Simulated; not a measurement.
# W2CaH4, revPBE: a self-consistent calculation at fixed positions

Program: an electronic-structure code (development build), plane waves with its own PAW datasets. The cell is a known structure type with other elements put in, at an estimated volume. It was generated, and needn't be a real material.

## Input

Lengths are in Å, energies in eV and positions fractional. Keys for the starting density, mixing and convergence are left out.

```yaml
crystal:
  lattice:
    - [0.0, 3.84209166, 0.0]
    - [3.84209166, 0.0, 0.0]
    - [1.92104583, 1.92104583, -6.33514647]
  atoms:
    - { symbol: W, position: [0.35, 0.35, 0.3] }
    - { symbol: W, position: [0.65, 0.65, 0.7] }
    - { symbol: Ca, position: [0.0, 0.0, 0.0] }
    - { symbol: H, position: [0.15, 0.15, 0.7] }
    - { symbol: H, position: [0.85, 0.85, 0.3] }
    - { symbol: H, position: [0.0, 0.5, 0.0] }
    - { symbol: H, position: [0.5, 0.0, 0.0] }
kpoints:
  mp_grid: { grid: [5, 5, 3], shift: [0.5, 0.5, 0.5] }
magnetization:
  spin_polarized: false
scf:
  occupations: { method: fermi_dirac, width: 0.0412 }
  lower_state_search: "off"
hamiltonian:
  pseudopotentials: { kind: paw }
  xc: revpbe
basis:
  ecutwfc: 420
```

## Result

- Free energy: -22660.0898 eV per cell, -3237.1557 eV per atom (its zero depends on the PAW datasets)
- Energy extrapolated to zero smearing: -22660.0798 eV per cell
- Valence electrons: 42
- k-points at the start of the run: 24
- Spin: not polarised

Electrons near each atom are the smooth valence density's integral over a sphere (radii in Å: W 1.40, Ca 1.40, H 0.66). The spheres may overlap, only waves up to 11 Å⁻¹ are summed, and the values aren't ionic charges.

| Atom | Electrons |
|---|---|
| W 1 | 11.70 |
| W 2 | 11.70 |
| Ca 3 | 9.01 |
| H 4 | 0.56 |
| H 5 | 0.56 |
| H 6 | 0.62 |
| H 7 | 0.62 |

Long-wave Fourier components of the smooth valence density, as its integral over the cell times exp(-iG·r), in electrons:

| h k l | d, Å | Re | Im |
|---|---|---|---|
| 0 0 1 | 6.335 | 2.51 | 0.00 |
| 0 1 0 | 3.677 | -2.81 | 0.00 |
| 0 1 1 | 3.677 | -2.81 | 0.00 |
| 1 0 0 | 3.677 | -2.81 | 0.00 |
| 1 0 1 | 3.677 | -2.81 | 0.00 |
| 0 0 2 | 3.168 | -6.05 | 0.00 |
| 0 1 2 | 2.842 | 17.0 | 0.00 |
| 0 1 -1 | 2.842 | 17.0 | 0.00 |
| 1 0 2 | 2.842 | 17.0 | 0.00 |
| 1 0 -1 | 2.842 | 17.0 | 0.00 |
| 1 1 1 | 2.717 | 17.8 | 0.00 |
| 1 -1 0 | 2.717 | 17.8 | 0.00 |
| 1 1 0 | 2.497 | -0.21 | 0.00 |
| 1 1 2 | 2.497 | -0.21 | 0.00 |

This state isn't known to be the ground state.
